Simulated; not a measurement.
# CBr4, a composed functional: a self-consistent calculation at fixed positions

Program: an electronic-structure code (development build), plane waves with its own PAW datasets. The system is an isolated atom, molecule or cluster in a periodic box.

## Input

Lengths are in Å, energies in eV and positions fractional. Keys for the starting density, mixing and convergence are left out.

```yaml
crystal:
  lattice:
    - [10.47062, 0.0, 0.0]
    - [0.0, 10.764928, 0.0]
    - [0.0, 0.0, 10.24938]
  atoms:
    - { symbol: C, position: [0.552249379, 0.520050445, 0.442960613] }
    - { symbol: Br, position: [0.617513754, 0.651342352, 0.366195286] }
    - { symbol: Br, position: [0.641542286, 0.348657648, 0.416206073] }
    - { symbol: Br, position: [0.358457714, 0.476406724, 0.38877311] }
    - { symbol: Br, position: [0.526774596, 0.538791627, 0.633804714] }
kpoints:
  mp_grid: { grid: [1, 1, 1], shift: [0.0, 0.0, 0.0] }
magnetization:
  spin_polarized: false
scf:
  occupations: { method: fermi_dirac }
  lower_state_search: "off"
hamiltonian:
  pseudopotentials: { kind: paw }
  xc: { exchange: { rpbe: 0.45, b88: 0.55 }, correlation: pbe }
basis:
  ecutwfc: 420
```

## Result

- Free energy: -11420.3203 eV per cell, -2284.0641 eV per atom (its zero depends on the PAW datasets)
- Energy extrapolated to zero smearing: -11420.3203 eV per cell
- Valence electrons: 32
- k-points at the start of the run: 1
- Spin: not polarised

Electrons near each atom are the smooth valence density's integral over a sphere (radii in Å: C 1.06, Br 1.40). The spheres may overlap, only waves up to 11 Å⁻¹ are summed, and the values aren't ionic charges.

| Atom | Electrons |
|---|---|
| C 1 | 3.79 |
| Br 2 | 6.37 |
| Br 3 | 6.03 |
| Br 4 | 6.00 |
| Br 5 | 6.12 |

Long-wave Fourier components of the smooth valence density, as its integral over the cell times exp(-iG·r), in electrons:

| h k l | d, Å | Re | Im |
|---|---|---|---|
| 0 1 0 | 10.765 | -24.1 | 0.96 |
| 1 0 0 | 10.471 | -22.9 | 6.53 |
| 0 0 1 | 10.249 | -22.7 | -8.65 |
| 1 1 0 | 7.506 | 17.2 | -4.30 |
| 1 -1 0 | 7.506 | 18.2 | -0.83 |
| 0 1 1 | 7.423 | 16.8 | 5.41 |
| 0 1 -1 | 7.423 | 17.6 | -4.82 |
| 1 0 1 | 7.324 | 18.1 | -0.41 |
| 1 0 -1 | 7.324 | 14.3 | -9.22 |
| 1 1 1 | 6.056 | -12.5 | 1.04 |
| 1 1 -1 | 6.056 | -13.2 | 4.06 |
| 1 -1 1 | 6.056 | -12.3 | -1.58 |
| 1 -1 -1 | 6.056 | -12.3 | 4.31 |
| 0 2 0 | 5.383 | 9.38 | -1.62 |

This state isn't known to be the ground state.
